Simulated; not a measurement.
# F6MnW, PBE +U: a self-consistent calculation at fixed positions

Program: an electronic-structure code (development build), plane waves with its own PAW datasets. The cell is a known structure type with other elements put in, at an estimated volume. It was generated, and needn't be a real material.

## Input

Lengths are in Å, energies in eV and positions fractional. Keys for the starting density, mixing and convergence are left out.

```yaml
crystal:
  lattice:
    - [2.704679, 4.684637, 0.0]
    - [-2.704679, 4.684637, 0.0]
    - [0.0, -3.123091, 4.72848]
  atoms:
    - { symbol: F, position: [0.3557, 0.1713, 0.2649] }
    - { symbol: F, position: [0.7379, 0.3557, 0.2649] }
    - { symbol: F, position: [0.1713, 0.7379, 0.2649] }
    - { symbol: F, position: [0.6443, 0.8287, 0.7351] }
    - { symbol: F, position: [0.2621, 0.6443, 0.7351] }
    - { symbol: F, position: [0.8287, 0.2621, 0.7351] }
    - { symbol: Mn, position: [0.0, 0.0, 0.0] }
    - { symbol: W, position: [0.5, 0.5, 0.5] }
kpoints:
  mp_grid: { grid: [4, 4, 4], shift: [0.0, 0.0, 0.0] }
magnetization:
  spin_polarized: true
scf:
  occupations: { method: cold, width: 0.0248 }
hamiltonian:
  pseudopotentials: { kind: paw }
  xc: pbe
  hubbard:
    projectors: all-electron-ortho-atomic
    sites:
      - { species: Mn, l: d, u_eff: 2.29 }
      - { species: W, l: d, u_eff: 1.75 }
    double_counting: amf
basis:
  ecutwfc: 420
```

## Result

- Free energy: -19136.1771 eV per cell, -2392.0221 eV per atom (its zero depends on the PAW datasets)
- Energy extrapolated to zero smearing: -19136.1771 eV per cell
- Valence electrons: 71
- k-points at the start of the run: 36 (the crystal's symmetry wasn't imposed)
- Spin: collinear
- Total spin moment of the cell: about 3.0 μB

Electrons near each atom are the smooth valence density's integral over a sphere (radii in Å: F 0.96, Mn 1.40, W 1.40). The spheres may overlap, only waves up to 11 Å⁻¹ are summed, and the values aren't ionic charges. The spin moments are the program's own, from other spheres that don't overlap.

| Atom | Electrons | Spin moment, μB |
|---|---|---|
| F 1 | 6.78 | -0.02 |
| F 2 | 6.78 | -0.02 |
| F 3 | 6.78 | -0.02 |
| F 4 | 6.78 | -0.02 |
| F 5 | 6.78 | -0.02 |
| F 6 | 6.78 | -0.02 |
| Mn 7 | 14.03 | 4.15 |
| W 8 | 13.34 | -0.79 |

Long-wave Fourier components of the smooth valence density, as its integral over the cell times exp(-iG·r), in electrons:

| h k l | d, Å | Re | Im |
|---|---|---|---|
| 0 0 1 | 4.729 | -1.40 | 0.00 |
| 0 1 0 | 4.448 | -0.38 | 0.00 |
| 1 0 0 | 4.448 | -0.38 | 0.00 |
| 1 1 -1 | 4.448 | -0.38 | 0.00 |
| 0 1 -1 | 3.909 | 29.0 | 0.00 |
| 1 0 -1 | 3.909 | 29.0 | 0.00 |
| 1 1 0 | 3.909 | 29.0 | 0.00 |
| 0 1 1 | 2.828 | 9.95 | 0.00 |
| 1 0 1 | 2.828 | 9.95 | 0.00 |
| 1 1 -2 | 2.828 | 9.95 | 0.00 |
| 1 -1 0 | 2.705 | 3.16 | 0.00 |
| 1 2 -1 | 2.705 | 3.16 | 0.00 |
| 2 1 -1 | 2.705 | 3.16 | 0.00 |
| 0 1 -2 | 2.427 | 4.22 | 0.00 |

This state isn't known to be the ground state.
